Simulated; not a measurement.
# Cu3SbSe4, PBE +U: a self-consistent calculation at fixed positions

Program: an electronic-structure code (development build), plane waves with its own PAW datasets. The cell is strained, with displaced atoms. It was generated, and needn't be a real material.

## Input

Lengths are in Å, energies in eV and positions fractional. Keys for the starting density, mixing and convergence are left out.

```yaml
crystal:
  lattice:
    - [0.001707, 5.621387, -0.000496]
    - [5.615147, 0.001707, -0.000591]
    - [2.809016, 2.812042, -5.596662]
  atoms:
    - { symbol: Cu, position: [0.509433, 0.494285, 0.995022] }
    - { symbol: Sb, position: [0.990967, 0.007705, 0.001905] }
    - { symbol: Se, position: [0.618742, 0.614611, 0.265143] }
    - { symbol: Se, position: [0.383293, 0.87798, 0.731276] }
    - { symbol: Se, position: [0.11459, 0.128937, 0.266877] }
    - { symbol: Se, position: [0.873314, 0.387608, 0.735542] }
    - { symbol: Cu, position: [0.74154, 0.245004, 0.505064] }
    - { symbol: Cu, position: [0.251312, 0.741275, 0.495975] }
kpoints:
  mp_grid: { grid: [4, 4, 3], shift: [0.0, 0.5, 0.0] }
magnetization:
  spin_polarized: false
scf:
  occupations: { method: cold, width: 0.0218 }
hamiltonian:
  pseudopotentials: { kind: paw }
  xc: pbe
  hubbard:
    projectors: all-electron-ortho-atomic
    sites:
      - { species: Cu, l: d, u_eff: 6.9 }
      - { species: Se, l: p, u_eff: 0.0 }
    v: [{ species: [Cu, Se], l: [d, p], v: 1.2, r_cut: 2.82 }]
basis:
  ecutwfc: 420
```

## Result

- Free energy: -48235.8996 eV per cell, -6029.4875 eV per atom (its zero depends on the PAW datasets)
- Energy extrapolated to zero smearing: -48235.8996 eV per cell
- Valence electrons: 136
- k-points at the start of the run: 24
- Spin: not polarised

Electrons near each atom are the smooth valence density's integral over a sphere (radii in Å: Cu 1.40, Sb 1.40, Se 1.40). The spheres may overlap, only waves up to 11 Å⁻¹ are summed, and the values aren't ionic charges.

| Atom | Electrons |
|---|---|
| Cu 1 | 18.57 |
| Sb 2 | 13.19 |
| Se 3 | 15.17 |
| Se 4 | 15.11 |
| Se 5 | 15.13 |
| Se 6 | 15.18 |
| Cu 7 | 18.76 |
| Cu 8 | 18.70 |

Long-wave Fourier components of the smooth valence density, as its integral over the cell times exp(-iG·r), in electrons:

| h k l | d, Å | Re | Im |
|---|---|---|---|
| 0 0 1 | 5.596 | -10.8 | 0.50 |
| 1 0 1 | 5.024 | -5.35 | 0.47 |
| 1 0 0 | 5.023 | -6.64 | 2.54 |
| 0 1 1 | 5.019 | -5.55 | -1.64 |
| 0 1 0 | 5.019 | -7.05 | -1.47 |
| 1 1 1 | 3.974 | -5.62 | -0.36 |
| 1 -1 0 | 3.971 | -5.79 | 0.34 |
| 1 1 2 | 3.240 | 54.3 | 47.4 |
| 1 1 0 | 3.240 | 54.6 | -43.7 |
| 1 -1 -1 | 3.239 | 53.1 | 43.9 |
| 1 -1 1 | 3.239 | 56.0 | -46.1 |
| 1 0 2 | 3.109 | -5.13 | 0.17 |
| 1 0 -1 | 3.108 | -3.68 | 2.87 |
| 0 1 2 | 3.108 | -5.88 | -2.23 |

This state isn't known to be the ground state.
